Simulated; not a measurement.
# Lu4Se8Mg2, PBE: a self-consistent calculation at fixed positions

Program: an electronic-structure code (development build), plane waves with its own PAW datasets. The cell is a known structure type with other elements put in, at an estimated volume. It was generated, and needn't be a real material.

## Input

Lengths are in Å, energies in eV and positions fractional. Keys for the starting density, mixing and convergence are left out.

```yaml
crystal:
  lattice:
    - [0.0, 5.765839, 5.765839]
    - [5.765839, 0.0, 5.765839]
    - [5.765839, 5.765839, 0.0]
  atoms:
    - { symbol: Lu, position: [0.625, 0.625, 0.625] }
    - { symbol: Lu, position: [0.125, 0.625, 0.625] }
    - { symbol: Lu, position: [0.625, 0.625, 0.125] }
    - { symbol: Lu, position: [0.625, 0.125, 0.625] }
    - { symbol: Se, position: [0.374, 0.374, 0.374] }
    - { symbol: Se, position: [0.372, 0.876, 0.876] }
    - { symbol: Se, position: [0.374, 0.374, 0.878] }
    - { symbol: Se, position: [0.876, 0.372, 0.876] }
    - { symbol: Se, position: [0.878, 0.374, 0.374] }
    - { symbol: Se, position: [0.876, 0.876, 0.876] }
    - { symbol: Se, position: [0.374, 0.878, 0.374] }
    - { symbol: Se, position: [0.876, 0.876, 0.372] }
    - { symbol: Mg, position: [0.0, 0.0, 0.0] }
    - { symbol: Mg, position: [0.25, 0.25, 0.25] }
kpoints:
  mp_grid: { grid: [3, 3, 3], shift: [0.0, 0.0, 0.0] }
magnetization:
  spin_polarized: false
scf:
  occupations: { method: gaussian, width: 0.0144 }
  lower_state_search: "off"
hamiltonian:
  pseudopotentials: { kind: paw }
  xc: pbe
basis:
  ecutwfc: 420
```

## Result

- Free energy: -106552.2168 eV per cell, -7610.8726 eV per atom (its zero depends on the PAW datasets)
- Energy extrapolated to zero smearing: -106552.2168 eV per cell
- Valence electrons: 248
- k-points at the start of the run: 4
- Spin: not polarised

Electrons near each atom are the smooth valence density's integral over a sphere (radii in Å: Lu 1.40, Se 1.40, Mg 1.40). The spheres may overlap, only waves up to 11 Å⁻¹ are summed, and the values aren't ionic charges.

| Atom | Electrons |
|---|---|
| Lu 1 | 22.67 |
| Lu 2 | 22.67 |
| Lu 3 | 22.67 |
| Lu 4 | 22.67 |
| Se 5 | 15.11 |
| Se 6 | 15.11 |
| Se 7 | 15.11 |
| Se 8 | 15.11 |
| Se 9 | 15.11 |
| Se 10 | 15.11 |
| Se 11 | 15.11 |
| Se 12 | 15.11 |
| Mg 13 | 9.11 |
| Mg 14 | 9.11 |

Long-wave Fourier components of the smooth valence density, as its integral over the cell times exp(-iG·r), in electrons:

| h k l | d, Å | Re | Im |
|---|---|---|---|
| 0 0 1 | 6.658 | -22.2 | 22.2 |
| 0 1 0 | 6.658 | -22.2 | 22.2 |
| 1 0 0 | 6.658 | -22.2 | 22.2 |
| 1 1 1 | 6.658 | -22.2 | -22.2 |
| 0 1 -1 | 4.077 | 15.7 | 0.00 |
| 1 0 -1 | 4.077 | 15.7 | 0.00 |
| 1 1 2 | 4.077 | 15.7 | 0.00 |
| 1 2 1 | 4.077 | 15.7 | 0.00 |
| 1 -1 0 | 4.077 | 15.7 | 0.00 |
| 2 1 1 | 4.077 | 15.7 | 0.00 |
| 0 1 2 | 3.477 | 33.8 | 33.8 |
| 0 2 1 | 3.477 | 33.8 | 33.8 |
| 1 0 2 | 3.477 | 33.8 | 33.8 |
| 1 1 -1 | 3.477 | 33.8 | -33.8 |

This state isn't known to be the ground state.
